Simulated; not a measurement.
# F10Cd2B2, a composed functional: a self-consistent calculation at fixed positions

Program: an electronic-structure code (development build), plane waves with its own PAW datasets. The cell is a slab in vacuum. It was generated, and needn't be a real material.

## Input

Lengths are in Å, energies in eV and positions fractional. Keys for the starting density, mixing and convergence are left out.

```yaml
crystal:
  lattice:
    - [6.939782, 0.0, 0.0]
    - [0.220978, 6.746064, 0.0]
    - [0.0, 0.0, 19.31362859]
  atoms:
    - { symbol: F, position: [0.306392, 0.579129, 0.53919312] }
    - { symbol: F, position: [0.930514, 0.283768, 0.53304196] }
    - { symbol: F, position: [0.194035, 0.885255, 0.53695164] }
    - { symbol: F, position: [0.598285, 0.146484, 0.53745357] }
    - { symbol: F, position: [0.695885, 0.4026, 0.45197546] }
    - { symbol: F, position: [0.092355, 0.676588, 0.44937147] }
    - { symbol: F, position: [0.808762, 0.09195, 0.44961752] }
    - { symbol: F, position: [0.39946, 0.810054, 0.44160789] }
    - { symbol: F, position: [0.247155, 0.2393, 0.44010373] }
    - { symbol: F, position: [0.759691, 0.732833, 0.55989627] }
    - { symbol: Cd, position: [0.275571, 0.228019, 0.53653336] }
    - { symbol: Cd, position: [0.7561, 0.753171, 0.45259058] }
    - { symbol: B, position: [0.247958, 0.730267, 0.49566344] }
    - { symbol: B, position: [0.736835, 0.24026, 0.49401657] }
kpoints:
  mp_grid: { grid: [3, 3, 1], shift: [0.5, 0.0, 0.0] }
magnetization:
  spin_polarized: false
scf:
  occupations: { method: gaussian, width: 0.1606 }
  lower_state_search: "off"
hamiltonian:
  pseudopotentials: { kind: paw }
  xc: { exchange: r2scan, correlation: pbesol }
efield:
  axis: 3
  dipole_correction: true
  amplitude: -0.065
basis:
  ecutwfc: 500
```

## Result

- Free energy: -24986.5487 eV per cell, -1784.7535 eV per atom (its zero depends on the PAW datasets)
- Energy extrapolated to zero smearing: -24986.5487 eV per cell
- Valence electrons: 116
- k-points at the start of the run: 5
- Spin: not polarised

Electrons near each atom are the smooth valence density's integral over a sphere (radii in Å: F 0.96, Cd 1.40, B 1.15). The spheres may overlap, only waves up to 11 Å⁻¹ are summed, and the values aren't ionic charges.

| Atom | Electrons |
|---|---|
| F 1 | 6.88 |
| F 2 | 6.78 |
| F 3 | 6.90 |
| F 4 | 6.84 |
| F 5 | 6.87 |
| F 6 | 6.83 |
| F 7 | 6.88 |
| F 8 | 6.76 |
| F 9 | 6.78 |
| F 10 | 6.69 |
| Cd 11 | 18.70 |
| Cd 12 | 18.40 |
| B 13 | 5.49 |
| B 14 | 5.31 |

Long-wave Fourier components of the smooth valence density, as its integral over the cell times exp(-iG·r), in electrons:

| h k l | d, Å | Re | Im |
|---|---|---|---|
| 0 0 1 | 19.314 | -110 | -4.04 |
| 0 0 2 | 9.657 | 94.4 | 7.00 |
| 1 0 0 | 6.936 | -0.71 | -0.75 |
| 0 1 0 | 6.746 | 3.82 | 0.63 |
| 1 0 1 | 6.528 | 7.22 | 0.39 |
| 1 0 -1 | 6.528 | -6.01 | 1.65 |
| 0 0 3 | 6.438 | -70.7 | -8.08 |
| 0 1 1 | 6.369 | 2.88 | 0.26 |
| 0 1 -1 | 6.369 | -10.2 | -0.31 |
| 1 0 2 | 5.633 | -13.2 | -0.51 |
| 1 0 -2 | 5.633 | 12.5 | -3.01 |
| 0 1 2 | 5.530 | -9.35 | -2.30 |
| 0 1 -2 | 5.530 | 15.7 | -1.02 |
| 1 1 0 | 4.917 | -18.1 | 2.37 |

This state isn't known to be the ground state.
